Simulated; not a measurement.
# Fe5Ba2LaTl6, LDA: a self-consistent calculation at fixed positions

Program: an electronic-structure code (development build), plane waves with its own PAW datasets. The cell is a known structure type with other elements put in, then strained and with its atoms displaced. It was generated, and needn't be a real material.

## Input

Lengths are in Å, energies in eV and positions fractional. Keys for the starting density, mixing and convergence are left out.

```yaml
crystal:
  lattice:
    - [-0.090944, 4.320337, 0.104525]
    - [7.111363, -2.309725, -0.079295]
    - [0.998722, -0.296387, -11.444517]
  atoms:
    - { symbol: Fe, position: [0.962386, 0.041989, 0.760013] }
    - { symbol: Fe, position: [0.013658, 0.962079, 0.260085] }
    - { symbol: Fe, position: [0.965896, 0.962236, 0.018121] }
    - { symbol: Ba, position: [0.247448, 0.452892, 0.298081] }
    - { symbol: Ba, position: [0.774586, 0.500064, 0.728545] }
    - { symbol: La, position: [0.458836, 0.002241, 0.515181] }
    - { symbol: Tl, position: [0.179992, 0.297294, 0.875539] }
    - { symbol: Tl, position: [0.813689, 0.696181, 0.118802] }
    - { symbol: Tl, position: [0.064055, 0.250766, 0.50975] }
    - { symbol: Tl, position: [0.921648, 0.736443, 0.441872] }
    - { symbol: Fe, position: [0.401845, 0.727378, 0.954296] }
    - { symbol: Fe, position: [0.605615, 0.304266, 0.013755] }
    - { symbol: Tl, position: [0.419712, 0.817387, 0.739877] }
    - { symbol: Tl, position: [0.570407, 0.160449, 0.271663] }
kpoints:
  mp_grid: { grid: [5, 3, 2], shift: [0.0, 0.5, 0.5] }
magnetization:
  spin_polarized: false
scf:
  occupations: { method: fermi_dirac }
  lower_state_search: "off"
hamiltonian:
  pseudopotentials: { kind: paw }
  xc: lda
basis:
  ecutwfc: 420
```

## Result

- Free energy: -106596.9070 eV per cell, -7614.0648 eV per atom (its zero depends on the PAW datasets)
- Energy extrapolated to zero smearing: -106596.3907 eV per cell
- Valence electrons: 189
- k-points at the start of the run: 15
- Spin: not polarised

Electrons near each atom are the smooth valence density's integral over a sphere (radii in Å: Fe 1.40, Ba 1.40, La 1.40, Tl 1.40). The spheres may overlap, only waves up to 11 Å⁻¹ are summed, and the values aren't ionic charges.

| Atom | Electrons |
|---|---|
| Fe 1 | 15.57 |
| Fe 2 | 15.66 |
| Fe 3 | 15.71 |
| Ba 4 | 7.55 |
| Ba 5 | 7.47 |
| La 6 | 8.56 |
| Tl 7 | 11.68 |
| Tl 8 | 11.74 |
| Tl 9 | 11.60 |
| Tl 10 | 11.52 |
| Fe 11 | 15.32 |
| Fe 12 | 15.26 |
| Tl 13 | 11.67 |
| Tl 14 | 11.59 |

Long-wave Fourier components of the smooth valence density, as its integral over the cell times exp(-iG·r), in electrons:

| h k l | d, Å | Re | Im |
|---|---|---|---|
| 0 0 1 | 11.431 | 23.4 | -0.66 |
| 0 1 0 | 7.033 | 32.4 | 1.96 |
| 0 1 1 | 6.244 | -3.05 | 3.00 |
| 0 1 -1 | 5.765 | -3.01 | 7.69 |
| 0 0 2 | 5.715 | 5.46 | 13.8 |
| 0 1 2 | 4.643 | -5.71 | -1.36 |
| 0 1 -2 | 4.253 | -18.4 | 2.88 |
| 1 -1 0 | 4.168 | 27.6 | -0.20 |
| 1 0 0 | 4.081 | 20.3 | 4.01 |
| 1 -1 -1 | 4.011 | 39.4 | 6.62 |
| 1 0 -1 | 3.868 | -20.8 | 11.2 |
| 1 -1 1 | 3.827 | -13.8 | -7.24 |
| 1 0 1 | 3.820 | -1.06 | 0.21 |
| 0 0 3 | 3.810 | 14.6 | -4.96 |

This state isn't known to be the ground state.
